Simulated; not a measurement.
# Ti2B2O6, PBE: a self-consistent calculation at fixed positions

Program: an electronic-structure code (development build), plane waves with its own PAW datasets. The cell is a known structure type with other elements put in, at an estimated volume. It was generated, and needn't be a real material.

## Input

Lengths are in Å, energies in eV and positions fractional. Keys for the starting density, mixing and convergence are left out.

```yaml
crystal:
  lattice:
    - [2.32439782, 4.02597441, 0.0]
    - [-2.32439782, 4.02597441, 0.0]
    - [-2.32439782, 1.34198843, 5.1320979]
  atoms:
    - { symbol: Ti, position: [0.0, 0.0, 0.0], spin: 1.0 }
    - { symbol: Ti, position: [0.5, 0.0, 0.5], spin: 1.0 }
    - { symbol: B, position: [0.25, 0.5, 0.75] }
    - { symbol: B, position: [0.75, 0.5, 0.25] }
    - { symbol: O, position: [0.51, 0.24, 0.75] }
    - { symbol: O, position: [0.25, 0.76, 0.75] }
    - { symbol: O, position: [0.99, 0.5, 0.75] }
    - { symbol: O, position: [0.49, 0.76, 0.25] }
    - { symbol: O, position: [0.75, 0.24, 0.25] }
    - { symbol: O, position: [0.01, 0.5, 0.25] }
kpoints:
  mp_grid: { grid: [5, 5, 4], shift: [0.0, 0.0, 0.0] }
magnetization:
  spin_polarized: true
scf:
  occupations: { method: fermi_dirac }
hamiltonian:
  pseudopotentials: { kind: paw }
  xc: pbe
basis:
  ecutwfc: 420
```

## Result

- Free energy: -8720.5497 eV per cell, -872.0550 eV per atom (its zero depends on the PAW datasets)
- Energy extrapolated to zero smearing: -8720.4413 eV per cell
- Valence electrons: 66
- k-points at the start of the run: 33
- Spin: collinear
- Total spin moment of the cell: about 2.0 μB

Electrons near each atom are the smooth valence density's integral over a sphere (radii in Å: Ti 1.40, B 1.15, O 0.95). The spheres may overlap, only waves up to 11 Å⁻¹ are summed, and the values aren't ionic charges. The spin moments are the program's own, from other spheres that don't overlap.

| Atom | Electrons | Spin moment, μB |
|---|---|---|
| Ti 1 | 10.82 | 0.78 |
| Ti 2 | 10.82 | 0.78 |
| B 3 | 7.95 | 0.00 |
| B 4 | 7.95 | 0.00 |
| O 5 | 6.07 | -0.01 |
| O 6 | 6.07 | -0.01 |
| O 7 | 6.07 | -0.01 |
| O 8 | 6.07 | -0.01 |
| O 9 | 6.07 | -0.01 |
| O 10 | 6.07 | -0.01 |

Long-wave Fourier components of the smooth valence density, as its integral over the cell times exp(-iG·r), in electrons:

| h k l | d, Å | Re | Im |
|---|---|---|---|
| 0 1 0 | 3.568 | 4.42 | 0.00 |
| 1 0 -1 | 3.568 | 4.42 | 0.00 |
| 1 1 1 | 3.568 | 4.42 | 0.00 |
| 1 0 1 | 2.782 | 23.3 | 0.00 |
| 0 1 2 | 2.782 | 23.3 | 0.00 |
| 1 1 -1 | 2.782 | 23.3 | 0.00 |
| 0 0 2 | 2.566 | -13.7 | 0.00 |
| 1 -1 -1 | 2.324 | 4.77 | 0.00 |
| 2 1 0 | 2.324 | 4.77 | 0.00 |
| 1 2 1 | 2.324 | 4.77 | 0.00 |
| 1 -1 0 | 2.117 | -14.1 | 0.00 |
| 1 -1 -2 | 2.117 | 14.1 | 0.00 |
| 1 2 0 | 2.117 | 14.1 | 0.00 |
| 2 1 1 | 2.117 | 14.1 | 0.00 |

This state isn't known to be the ground state.
